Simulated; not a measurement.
# Cu2CoSnS4, PBE with spin-orbit coupling: a self-consistent calculation at fixed positions

Program: an electronic-structure code (development build), plane waves with its own PAW datasets. The cell is a known structure type with other elements put in, at an estimated volume. It was generated, and needn't be a real material.

## Input

Lengths are in Å, energies in eV and positions fractional. Keys for the starting density, mixing and convergence are left out.

```yaml
crystal:
  lattice:
    - [0.0, 5.383742, 0.0]
    - [5.383742, 0.0, 0.0]
    - [2.691871, 2.691871, -5.374429]
  atoms:
    - { symbol: Cu, position: [0.0, 0.0, 0.0], spin: 1, spin_axis: [0.40872, 0.40872, -0.81602] }
    - { symbol: Cu, position: [0.75, 0.25, 0.5], spin: 1, spin_axis: [0.40872, 0.40872, -0.81602] }
    - { symbol: Co, position: [0.25, 0.75, 0.5], spin: 3, spin_axis: [0.40872, 0.40872, -0.81602] }
    - { symbol: Sn, position: [0.5, 0.5, 0.0] }
    - { symbol: S, position: [0.37161, 0.88441, 0.74358] }
    - { symbol: S, position: [0.11559, 0.11519, 0.25642] }
    - { symbol: S, position: [0.88481, 0.37201, 0.74358] }
    - { symbol: S, position: [0.62799, 0.62839, 0.25642] }
kpoints:
  mp_grid: { grid: [4, 4, 4], shift: [0.0, 0.0, 0.5] }
magnetization:
  noncollinear: true
  spin_orbit: true
scf:
  occupations: { method: fermi_dirac, width: 0.0472 }
hamiltonian:
  pseudopotentials: { kind: paw_fr }
  xc: pbe
basis:
  ecutwfc: 420
```

## Result

- Free energy: -28014.5221 eV per cell, -3501.8153 eV per atom (its zero depends on the PAW datasets)
- Energy extrapolated to zero smearing: -28014.5202 eV per cell
- Valence electrons: 93
- k-points at the start of the run: 64
- Spin: spinor wavefunctions
- Total spin moment of the cell: about (2.0, 1.8, -1.2) μB

Electrons near each atom are the smooth valence density's integral over a sphere (radii in Å: Cu 1.40, Co 1.39, Sn 1.40, S 1.32). The spheres may overlap, only waves up to 11 Å⁻¹ are summed, and the values aren't ionic charges. The spin moments are the program's own, under a smooth weight round each atom that overlaps its neighbours', so an atom can show some of a neighbour's spin and they needn't add up to the total.

| Atom | Electrons | Spin moment (x, y, z), μB |
|---|---|---|
| Cu 1 | 18.76 | 0.08, 0.07, -0.04 |
| Cu 2 | 18.74 | 0.08, 0.07, -0.05 |
| Co 3 | 16.55 | 1.43, 1.26, -0.81 |
| Sn 4 | 12.50 | 0.01, 0.01, -0.01 |
| S 5 | 5.49 | 0.07, 0.06, -0.04 |
| S 6 | 5.49 | 0.07, 0.06, -0.04 |
| S 7 | 5.49 | 0.07, 0.06, -0.04 |
| S 8 | 5.49 | 0.07, 0.06, -0.04 |

Long-wave Fourier components of the smooth valence density, as its integral over the cell times exp(-iG·r), in electrons:

| h k l | d, Å | Re | Im |
|---|---|---|---|
| 0 0 1 | 5.374 | -4.61 | 0.00 |
| 0 1 0 | 4.814 | 6.57 | -2.07 |
| 0 1 1 | 4.814 | 6.57 | 2.07 |
| 1 0 0 | 4.814 | 6.57 | 2.07 |
| 1 0 1 | 4.814 | 6.57 | -2.07 |
| 1 1 1 | 3.807 | -4.28 | 0.00 |
| 1 -1 0 | 3.807 | -4.28 | 0.00 |
| 1 1 0 | 3.107 | 50.6 | -11.1 |
| 1 1 2 | 3.107 | 50.6 | 11.1 |
| 1 -1 1 | 3.107 | 50.6 | -11.1 |
| 1 -1 -1 | 3.107 | 50.6 | 11.1 |
| 0 1 2 | 2.983 | 6.23 | -2.07 |
| 0 1 -1 | 2.983 | 6.23 | 2.07 |
| 1 0 2 | 2.983 | 6.23 | 2.07 |

This state isn't known to be the ground state.
